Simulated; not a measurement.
# Pt4Al4Ca4, PBE: a self-consistent calculation at fixed positions

Program: an electronic-structure code (development build), plane waves with its own PAW datasets. The cell is strained, with displaced atoms. It was generated, and needn't be a real material.

## Input

Lengths are in Å, energies in eV and positions fractional. Keys for the starting density, mixing and convergence are left out.

```yaml
crystal:
  lattice:
    - [7.321639, -0.067388, 0.017779]
    - [-0.040343, 4.255344, 0.011997]
    - [0.019258, 0.021706, 7.99216]
  atoms:
    - { symbol: Pt, position: [0.81144, 0.250506, 0.365844] }
    - { symbol: Pt, position: [0.693352, 0.692651, 0.913126] }
    - { symbol: Pt, position: [0.235252, 0.207415, 0.107328] }
    - { symbol: Pt, position: [0.258458, 0.767457, 0.635324] }
    - { symbol: Al, position: [0.199961, 0.203359, 0.409948] }
    - { symbol: Al, position: [0.382891, 0.764829, 0.954367] }
    - { symbol: Al, position: [0.628084, 0.256743, 0.07131] }
    - { symbol: Al, position: [0.867251, 0.744857, 0.568932] }
    - { symbol: Ca, position: [0.464255, 0.756878, 0.339436] }
    - { symbol: Ca, position: [0.038499, 0.240211, 0.7788] }
    - { symbol: Ca, position: [0.976055, 0.709563, 0.184714] }
    - { symbol: Ca, position: [0.543533, 0.358998, 0.683288] }
kpoints:
  mp_grid: { grid: [3, 4, 3], shift: [0.0, 0.5, 0.5] }
magnetization:
  spin_polarized: false
scf:
  occupations: { method: gaussian, width: 0.0395 }
  lower_state_search: "off"
hamiltonian:
  pseudopotentials: { kind: paw }
  xc: pbe
basis:
  ecutwfc: 420
```

## Result

- Free energy: -59517.9999 eV per cell, -4959.8333 eV per atom (its zero depends on the PAW datasets)
- Energy extrapolated to zero smearing: -59517.9974 eV per cell
- Valence electrons: 124
- k-points at the start of the run: 18
- Spin: not polarised

Electrons near each atom are the smooth valence density's integral over a sphere (radii in Å: Pt 1.40, Al 1.40, Ca 1.40). The spheres may overlap, only waves up to 11 Å⁻¹ are summed, and the values aren't ionic charges.

| Atom | Electrons |
|---|---|
| Pt 1 | 16.97 |
| Pt 2 | 17.22 |
| Pt 3 | 17.08 |
| Pt 4 | 17.05 |
| Al 5 | 2.19 |
| Al 6 | 2.38 |
| Al 7 | 2.31 |
| Al 8 | 1.99 |
| Ca 9 | 8.56 |
| Ca 10 | 8.54 |
| Ca 11 | 8.63 |
| Ca 12 | 8.68 |

Long-wave Fourier components of the smooth valence density, as its integral over the cell times exp(-iG·r), in electrons:

| h k l | d, Å | Re | Im |
|---|---|---|---|
| 0 0 1 | 7.992 | 2.21 | -1.14 |
| 1 0 0 | 7.321 | 0.26 | -2.89 |
| 1 0 1 | 5.412 | 5.13 | -6.85 |
| 1 0 -1 | 5.385 | -3.02 | 9.75 |
| 0 1 0 | 4.255 | -4.97 | 0.95 |
| 0 0 2 | 3.996 | -10.0 | -2.81 |
| 0 1 1 | 3.764 | -13.9 | -5.12 |
| 0 1 -1 | 3.747 | 11.1 | 6.39 |
| 1 -1 0 | 3.709 | 3.18 | 0.99 |
| 2 0 0 | 3.660 | -21.5 | -1.72 |
| 1 1 0 | 3.649 | 5.42 | -23.0 |
| 1 0 2 | 3.515 | -46.2 | -0.13 |
| 1 0 -2 | 3.500 | 34.3 | 6.35 |
| 1 -1 -1 | 3.367 | 31.5 | -10.1 |

This state isn't known to be the ground state.
